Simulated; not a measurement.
# V2Na2F8, PBE: a self-consistent calculation at fixed positions

Program: an electronic-structure code (development build), plane waves with its own PAW datasets. The cell is a known structure type with other elements put in, then strained and with its atoms displaced. It was generated, and needn't be a real material.

## Input

Lengths are in Å, energies in eV and positions fractional. Keys for the starting density, mixing and convergence are left out.

```yaml
crystal:
  lattice:
    - [6.337379, -0.026995, 0.176837]
    - [-0.015365, 3.778511, 0.02303]
    - [-2.30505, 0.053475, 6.973338]
  atoms:
    - { symbol: V, position: [0.366061, 0.229921, 0.287534] }
    - { symbol: V, position: [0.657691, 0.747398, 0.711316] }
    - { symbol: Na, position: [0.128606, 0.24426, 0.695171] }
    - { symbol: Na, position: [0.89413, 0.76245, 0.301597] }
    - { symbol: F, position: [0.140305, 0.233605, 0.385624] }
    - { symbol: F, position: [0.889319, 0.760606, 0.611662] }
    - { symbol: F, position: [0.641553, 0.252132, 0.245098] }
    - { symbol: F, position: [0.340883, 0.768992, 0.744066] }
    - { symbol: F, position: [0.586411, 0.254158, 0.636057] }
    - { symbol: F, position: [0.40088, 0.730281, 0.354366] }
    - { symbol: F, position: [0.211076, 0.254966, 0.034214] }
    - { symbol: F, position: [0.799291, 0.737165, 0.938668] }
kpoints:
  mp_grid: { grid: [3, 5, 3], shift: [0.5, 0.5, 0.5] }
magnetization:
  spin_polarized: false
scf:
  occupations: { method: fermi_dirac }
  lower_state_search: "off"
hamiltonian:
  pseudopotentials: { kind: paw }
  xc: pbe
basis:
  ecutwfc: 420
```

## Result

- Free energy: -15273.1933 eV per cell, -1272.7661 eV per atom (its zero depends on the PAW datasets)
- Energy extrapolated to zero smearing: -15272.9177 eV per cell
- Valence electrons: 100
- k-points at the start of the run: 23
- Spin: not polarised

Electrons near each atom are the smooth valence density's integral over a sphere (radii in Å: V 1.40, Na 1.40, F 0.96). The spheres may overlap, only waves up to 11 Å⁻¹ are summed, and the values aren't ionic charges.

| Atom | Electrons |
|---|---|
| V 1 | 13.38 |
| V 2 | 13.54 |
| Na 3 | 8.36 |
| Na 4 | 8.26 |
| F 5 | 6.78 |
| F 6 | 6.76 |
| F 7 | 6.73 |
| F 8 | 6.69 |
| F 9 | 6.74 |
| F 10 | 6.76 |
| F 11 | 6.70 |
| F 12 | 6.79 |

Long-wave Fourier components of the smooth valence density, as its integral over the cell times exp(-iG·r), in electrons:

| h k l | d, Å | Re | Im |
|---|---|---|---|
| 0 0 1 | 7.035 | -16.8 | 0.75 |
| 1 0 0 | 6.073 | -7.62 | -1.86 |
| 1 0 -1 | 5.433 | 13.8 | -1.32 |
| 1 0 1 | 4.056 | -7.64 | 2.43 |
| 0 1 0 | 3.778 | 1.95 | -0.03 |
| 0 0 2 | 3.517 | -29.9 | 0.35 |
| 1 0 -2 | 3.512 | 5.42 | -1.09 |
| 0 1 1 | 3.346 | -19.0 | -1.01 |
| 0 1 -1 | 3.311 | 16.2 | 0.09 |
| 1 -1 0 | 3.214 | 27.0 | -5.06 |
| 1 1 0 | 3.202 | -25.3 | 1.95 |
| 2 0 -1 | 3.134 | -27.6 | 4.21 |
| 1 -1 -1 | 3.122 | 13.1 | -0.70 |
| 1 1 -1 | 3.083 | -16.1 | 1.20 |

This state isn't known to be the ground state.
